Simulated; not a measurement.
# N2H2Na2, PBE0: a self-consistent calculation at fixed positions

Program: an electronic-structure code (development build), plane waves with its own PAW datasets. The cell is a known structure type with other elements put in, at an estimated volume. It was generated, and needn't be a real material.

## Input

Lengths are in Å, energies in eV and positions fractional. Keys for the starting density, mixing and convergence are left out.

```yaml
crystal:
  lattice:
    - [3.399197, 0.0, 0.0]
    - [0.0, 3.500817, 0.0]
    - [1.296156, 0.0, 5.809578]
  atoms:
    - { symbol: "N", position: [0.164, 0.25, 0.236] }
    - { symbol: "N", position: [0.836, 0.75, 0.764] }
    - { symbol: H, position: [0.073, 0.25, 0.389] }
    - { symbol: H, position: [0.927, 0.75, 0.611] }
    - { symbol: Na, position: [0.32, 0.25, 0.821] }
    - { symbol: Na, position: [0.68, 0.75, 0.179] }
kpoints:
  mp_grid: { grid: [4, 4, 2], shift: [0, 0, 0] }
magnetization:
  spin_polarized: false
scf:
  occupations: { method: fermi_dirac }
hamiltonian:
  pseudopotentials: { kind: paw }
  xc: pbe0
basis:
  ecutwfc: 420
```

## Result

The hybrid ran on the mesh above. Its free energy and density were then corrected to a 5×5×3 mesh, by adding the change that a PBE run showed between the two meshes.

- Free energy: -3768.8601 eV per cell, -628.1433 eV per atom (its zero depends on the PAW datasets)
- Valence electrons: 30
- k-points at the start of the run: 18
- Spin: not polarised

Electrons near each atom are the smooth valence density's integral over a sphere (radii in Å: N 1.02, H 0.66, Na 1.40). The spheres may overlap, only waves up to 11 Å⁻¹ are summed, and the values aren't ionic charges.

| Atom | Electrons |
|---|---|
| N 1 | 4.92 |
| N 2 | 4.92 |
| H 3 | 1.24 |
| H 4 | 1.24 |
| Na 5 | 8.43 |
| Na 6 | 8.43 |

Long-wave Fourier components of the smooth valence density, as its integral over the cell times exp(-iG·r), in electrons:

| h k l | d, Å | Re | Im |
|---|---|---|---|
| 0 0 1 | 5.810 | 6.63 | 0.00 |
| 1 0 0 | 3.318 | -0.97 | 0.00 |
| 1 0 1 | 3.196 | 1.61 | 0.00 |
| 0 1 1 | 2.998 | 4.41 | 0.00 |
| 0 1 -1 | 2.998 | -4.41 | 0.00 |
| 0 0 2 | 2.905 | -14.8 | 0.00 |
| 1 0 -1 | 2.644 | -7.53 | 0.00 |
| 1 0 2 | 2.468 | 8.73 | 0.00 |
| 1 1 0 | 2.408 | -16.0 | 0.00 |
| 1 -1 0 | 2.408 | 16.0 | 0.00 |
| 1 1 1 | 2.360 | -12.6 | 0.00 |
| 1 -1 1 | 2.360 | 12.6 | 0.00 |
| 0 1 2 | 2.236 | 8.99 | 0.00 |
| 0 1 -2 | 2.236 | -8.99 | 0.00 |

This state isn't known to be the ground state.
